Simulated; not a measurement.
# Ti2O4, HSE06: a self-consistent calculation at fixed positions

Program: an electronic-structure code (development build), plane waves with its own PAW datasets. The cell is strained, with displaced atoms. It was generated, and needn't be a real material.

## Input

Lengths are in Å, energies in eV and positions fractional. Keys for the starting density, mixing and convergence are left out.

```yaml
crystal:
  lattice:
    - [-1.880268, 1.88343756, 4.70704123]
    - [1.86713248, -1.87001889, 4.69648657]
    - [1.88434104, 1.87409193, -4.70170763]
  atoms:
    - { symbol: Ti, position: [0.00220761, 0.99910696, 0.00521944], spin: 1.0 }
    - { symbol: Ti, position: [0.74349261, 0.23431052, 0.4808453], spin: 1.0 }
    - { symbol: O, position: [0.17774075, 0.18173233, 0.00168492] }
    - { symbol: O, position: [0.9365493, 0.42921346, 0.51691282] }
    - { symbol: O, position: [0.57597143, 0.08566462, 0.51349908] }
    - { symbol: O, position: [0.82010042, 0.81970733, 0.99487828] }
kpoints:
  mp_grid: { grid: [3, 3, 4], shift: [0, 0, 0] }
magnetization:
  spin_polarized: true
scf:
  occupations: { method: fermi_dirac }
hamiltonian:
  pseudopotentials: { kind: paw }
  xc: hse06
basis:
  ecutwfc: 420
```

## Result

The hybrid ran on the mesh above. Its free energy and density were then corrected to a 5×5×7 mesh, by adding the change that a PBE run showed between the two meshes.

- Free energy: -7270.6796 eV per cell, -1211.7799 eV per atom (its zero depends on the PAW datasets)
- Valence electrons: 48
- k-points at the start of the run: 19
- Spin: collinear, with every site's spin moment under 0.01 μB

Electrons near each atom are the smooth valence density's integral over a sphere (radii in Å: Ti 1.40, O 0.95). The spheres may overlap, only waves up to 11 Å⁻¹ are summed, and the values aren't ionic charges.

| Atom | Electrons |
|---|---|
| Ti 1 | 13.12 |
| Ti 2 | 13.39 |
| O 3 | 5.97 |
| O 4 | 6.00 |
| O 5 | 6.01 |
| O 6 | 6.01 |

Long-wave Fourier components of the smooth valence density, as its integral over the cell times exp(-iG·r), in electrons:

| h k l | d, Å | Re | Im |
|---|---|---|---|
| 1 1 -1 | 4.702 | -0.35 | 0.17 |
| 1 0 0 | 3.493 | 12.0 | 12.0 |
| 1 0 -1 | 3.488 | 12.0 | -12.0 |
| 0 1 -1 | 3.486 | 12.2 | 12.9 |
| 0 1 0 | 3.481 | 12.6 | -12.5 |
| 0 0 1 | 2.658 | 0.08 | -0.10 |
| 1 -1 0 | 2.652 | 0.01 | 0.29 |
| 2 1 -1 | 2.410 | -1.10 | 1.81 |
| 2 1 -2 | 2.409 | -0.87 | -1.38 |
| 1 2 -2 | 2.404 | -2.15 | 2.32 |
| 1 2 -1 | 2.402 | -2.62 | -1.53 |
| 2 2 -2 | 2.351 | 7.27 | 0.48 |
| 2 0 -1 | 2.314 | 2.19 | -0.28 |
| 1 1 0 | 2.314 | 2.22 | 1.12 |

This state isn't known to be the ground state. A hybrid can settle in a wrong state on a partly filled d or f shell, so these values are doubtful.
